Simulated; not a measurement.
# InO2, a composed functional: a self-consistent calculation at fixed positions

Program: an electronic-structure code (development build), plane waves with its own PAW datasets. The cell is a known structure type with other elements put in, then strained and with its atoms displaced. It was generated, and needn't be a real material.

## Input

Lengths are in Å, energies in eV and positions fractional. Keys for the starting density, mixing and convergence are left out.

```yaml
crystal:
  lattice:
    - [-0.005466, 2.753153, 2.757851]
    - [2.737426, -0.033889, 2.786273]
    - [2.652884, 2.697033, 0.050654]
  atoms:
    - { symbol: In, position: [0.065413, 0.974103, 0.077224] }
    - { symbol: O, position: [0.334296, 0.152777, 0.319116] }
    - { symbol: O, position: [0.735097, 0.777974, 0.687371] }
kpoints:
  mp_grid: { grid: [6, 6, 6], shift: [0.5, 0.0, 0.5] }
magnetization:
  spin_polarized: false
scf:
  occupations: { method: cold, width: 0.0256 }
  lower_state_search: "off"
hamiltonian:
  pseudopotentials: { kind: paw }
  xc: { exchange: slater, correlation: vwn5 }
basis:
  ecutwfc: 420
```

## Result

- Free energy: -6564.8072 eV per cell, -2188.2691 eV per atom (its zero depends on the PAW datasets)
- Energy extrapolated to zero smearing: -6564.8071 eV per cell
- Valence electrons: 25
- k-points at the start of the run: 108
- Spin: not polarised

Electrons near each atom are the smooth valence density's integral over a sphere (radii in Å: In 1.40, O 0.95). The spheres may overlap, only waves up to 11 Å⁻¹ are summed, and the values aren't ionic charges.

| Atom | Electrons |
|---|---|
| In 1 | 11.59 |
| O 2 | 5.47 |
| O 3 | 5.54 |

Long-wave Fourier components of the smooth valence density, as its integral over the cell times exp(-iG·r), in electrons:

| h k l | d, Å | Re | Im |
|---|---|---|---|
| 0 1 0 | 3.208 | 11.2 | 2.02 |
| 1 0 0 | 3.163 | 4.41 | -2.49 |
| 1 1 1 | 3.154 | 8.76 | -5.28 |
| 0 0 1 | 3.077 | 3.13 | -3.45 |
| 1 1 0 | 2.746 | -1.51 | -1.71 |
| 1 0 1 | 2.741 | -1.84 | -3.93 |
| 0 1 1 | 2.696 | -1.50 | -3.77 |
| 1 -1 0 | 1.955 | 7.93 | -4.40 |
| 1 2 1 | 1.952 | 9.39 | -1.47 |
| 2 1 1 | 1.948 | 6.39 | -5.32 |
| 0 1 -1 | 1.931 | 7.46 | 3.69 |
| 1 0 -1 | 1.896 | 9.67 | -0.72 |
| 1 1 2 | 1.891 | 5.54 | -4.33 |
| 1 2 0 | 1.667 | 1.69 | -0.74 |

This state isn't known to be the ground state.
